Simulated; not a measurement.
# Ni2Ga4Nd2, PBE +U: a self-consistent calculation at fixed positions

Program: an electronic-structure code (development build), plane waves with its own PAW datasets. The cell is strained, with displaced atoms. It was generated, and needn't be a real material.

## Input

Lengths are in Å, energies in eV and positions fractional. Keys for the starting density, mixing and convergence are left out.

```yaml
crystal:
  lattice:
    - [4.21937, 0.007312, -0.031385]
    - [2.094367, -8.865613, 0.015816]
    - [0.030943, 0.014829, -4.292294]
  atoms:
    - { symbol: Ni, position: [0.37308, 0.166024, 0.493051], spin: 2.0 }
    - { symbol: Ni, position: [0.545679, 0.845548, 0.528589], spin: 2.0 }
    - { symbol: Ga, position: [0.95789, 0.004703, 0.48464] }
    - { symbol: Nd, position: [0.104358, 0.752552, 0.994605], spin: 3.0 }
    - { symbol: Nd, position: [0.860133, 0.27494, 0.022412], spin: 3.0 }
    - { symbol: Ga, position: [0.230197, 0.430613, 0.480074] }
    - { symbol: Ga, position: [0.758869, 0.580999, 0.498543] }
    - { symbol: Ga, position: [0.452205, 0.019118, 0.954826] }
kpoints:
  mp_grid: { grid: [5, 2, 4], shift: [0.5, 0.5, 0.0] }
magnetization:
  spin_polarized: true
scf:
  occupations: { method: fermi_dirac, width: 0.0243 }
hamiltonian:
  pseudopotentials: { kind: paw }
  xc: pbe
  hubbard:
    projectors: all-electron-ortho-atomic
    sites:
      - { species: Nd, l: f, u_eff: 6.14 }
      - { species: Ni, l: d, u_eff: 1.14 }
basis:
  ecutwfc: 420
```

## Result

- Free energy: -41474.4016 eV per cell, -5184.3002 eV per atom (its zero depends on the PAW datasets)
- Energy extrapolated to zero smearing: -41474.3953 eV per cell
- Valence electrons: 116
- k-points at the start of the run: 20
- Spin: collinear
- Total spin moment of the cell: about 6.6 μB

Electrons near each atom are the smooth valence density's integral over a sphere (radii in Å: Ni 1.38, Ga 1.40, Nd 1.40). The spheres may overlap, only waves up to 11 Å⁻¹ are summed, and the values aren't ionic charges. The spin moments are the program's own, from other spheres that don't overlap.

| Atom | Electrons | Spin moment, μB |
|---|---|---|
| Ni 1 | 17.78 | 0.03 |
| Ni 2 | 17.73 | 0.01 |
| Ga 3 | 12.19 | 0.01 |
| Nd 4 | 11.45 | 3.04 |
| Nd 5 | 11.44 | 3.05 |
| Ga 6 | 12.32 | 0.00 |
| Ga 7 | 12.28 | 0.00 |
| Ga 8 | 12.19 | 0.00 |

Long-wave Fourier components of the smooth valence density, as its integral over the cell times exp(-iG·r), in electrons:

| h k l | d, Å | Re | Im |
|---|---|---|---|
| 0 1 0 | 8.869 | 19.4 | -1.57 |
| 0 2 0 | 4.434 | 1.91 | 0.08 |
| 0 0 1 | 4.292 | -34.3 | 1.65 |
| 1 0 0 | 4.108 | -10.7 | -5.55 |
| 1 1 0 | 4.101 | -26.8 | -5.11 |
| 0 1 -1 | 3.874 | 5.15 | -5.15 |
| 0 1 1 | 3.853 | -3.82 | 3.87 |
| 1 -1 0 | 3.440 | -3.88 | -3.02 |
| 1 2 0 | 3.429 | 1.63 | 1.00 |
| 0 2 -1 | 3.095 | -11.3 | -0.03 |
| 0 2 1 | 3.073 | -13.6 | 1.71 |
| 1 0 1 | 2.991 | 12.5 | -3.92 |
| 1 1 1 | 2.984 | 26.4 | -2.73 |
| 0 3 0 | 2.956 | -9.65 | -1.41 |

This state isn't known to be the ground state. An open f shell has many self-consistent states, and a run often ends in a higher one.
